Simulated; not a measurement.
# Ag4Si4N8, r2SCAN: a self-consistent calculation at fixed positions

Program: an electronic-structure code (development build), plane waves with its own PAW datasets. The cell is a known structure type with other elements put in, at an estimated volume. It was generated, and needn't be a real material.

## Input

Lengths are in Å, energies in eV and positions fractional. Keys for the starting density, mixing and convergence are left out.

```yaml
crystal:
  lattice:
    - [5.550649, 0.0, 0.0]
    - [0.0, 6.886486, 0.0]
    - [0.0, 0.0, 5.362384]
  atoms:
    - { symbol: Ag, position: [0.072, 0.628, 0.995] }
    - { symbol: Ag, position: [0.928, 0.372, 0.495] }
    - { symbol: Ag, position: [0.428, 0.128, 0.495] }
    - { symbol: Ag, position: [0.572, 0.872, 0.995] }
    - { symbol: Si, position: [0.071, 0.13, 0.0] }
    - { symbol: Si, position: [0.929, 0.87, 0.5] }
    - { symbol: Si, position: [0.429, 0.63, 0.5] }
    - { symbol: Si, position: [0.571, 0.37, 0.0] }
    - { symbol: "N", position: [0.055, 0.082, 0.351] }
    - { symbol: "N", position: [0.945, 0.918, 0.851] }
    - { symbol: "N", position: [0.445, 0.582, 0.851] }
    - { symbol: "N", position: [0.555, 0.418, 0.351] }
    - { symbol: "N", position: [0.102, 0.655, 0.41] }
    - { symbol: "N", position: [0.898, 0.345, 0.91] }
    - { symbol: "N", position: [0.398, 0.155, 0.91] }
    - { symbol: "N", position: [0.602, 0.845, 0.41] }
kpoints:
  mp_grid: { grid: [3, 3, 4], shift: [0.0, 0.0, 0.5] }
magnetization:
  spin_polarized: false
scf:
  occupations: { method: fermi_dirac }
  lower_state_search: "off"
hamiltonian:
  pseudopotentials: { kind: paw }
  xc: r2scan
basis:
  ecutwfc: 500
```

## Result

- Free energy: -36050.5000 eV per cell, -2253.1562 eV per atom (its zero depends on the PAW datasets)
- Energy extrapolated to zero smearing: -36050.3112 eV per cell
- Valence electrons: 132
- k-points at the start of the run: 8
- Spin: not polarised

Electrons near each atom are the smooth valence density's integral over a sphere (radii in Å: Ag 1.40, Si 1.40, N 1.02). The spheres may overlap, only waves up to 11 Å⁻¹ are summed, and the values aren't ionic charges.

| Atom | Electrons |
|---|---|
| Ag 1 | 18.11 |
| Ag 2 | 18.11 |
| Ag 3 | 18.11 |
| Ag 4 | 18.11 |
| Si 5 | 4.49 |
| Si 6 | 4.49 |
| Si 7 | 4.49 |
| Si 8 | 4.49 |
| N 9 | 4.95 |
| N 10 | 4.95 |
| N 11 | 4.95 |
| N 12 | 4.95 |
| N 13 | 4.95 |
| N 14 | 4.95 |
| N 15 | 4.95 |
| N 16 | 4.95 |

Long-wave Fourier components of the smooth valence density, as its integral over the cell times exp(-iG·r), in electrons:

| h k l | d, Å | Re | Im |
|---|---|---|---|
| 1 1 0 | 4.322 | -27.2 | 0.00 |
| 1 -1 0 | 4.322 | -27.2 | 0.00 |
| 0 1 1 | 4.231 | -0.58 | 31.5 |
| 0 1 -1 | 4.231 | 0.58 | 31.5 |
| 0 2 0 | 3.443 | -0.11 | 0.00 |
| 1 1 1 | 3.365 | -1.42 | 13.4 |
| 1 1 -1 | 3.365 | 1.42 | 13.4 |
| 1 -1 1 | 3.365 | -1.42 | 13.4 |
| 1 -1 -1 | 3.365 | 1.42 | 13.4 |
| 1 2 0 | 2.926 | -34.6 | 0.00 |
| 1 -2 0 | 2.926 | 34.6 | 0.00 |
| 2 0 0 | 2.775 | 44.9 | 0.00 |
| 0 0 2 | 2.681 | 50.3 | 26.2 |
| 2 1 0 | 2.574 | 30.0 | 0.00 |

This state isn't known to be the ground state.
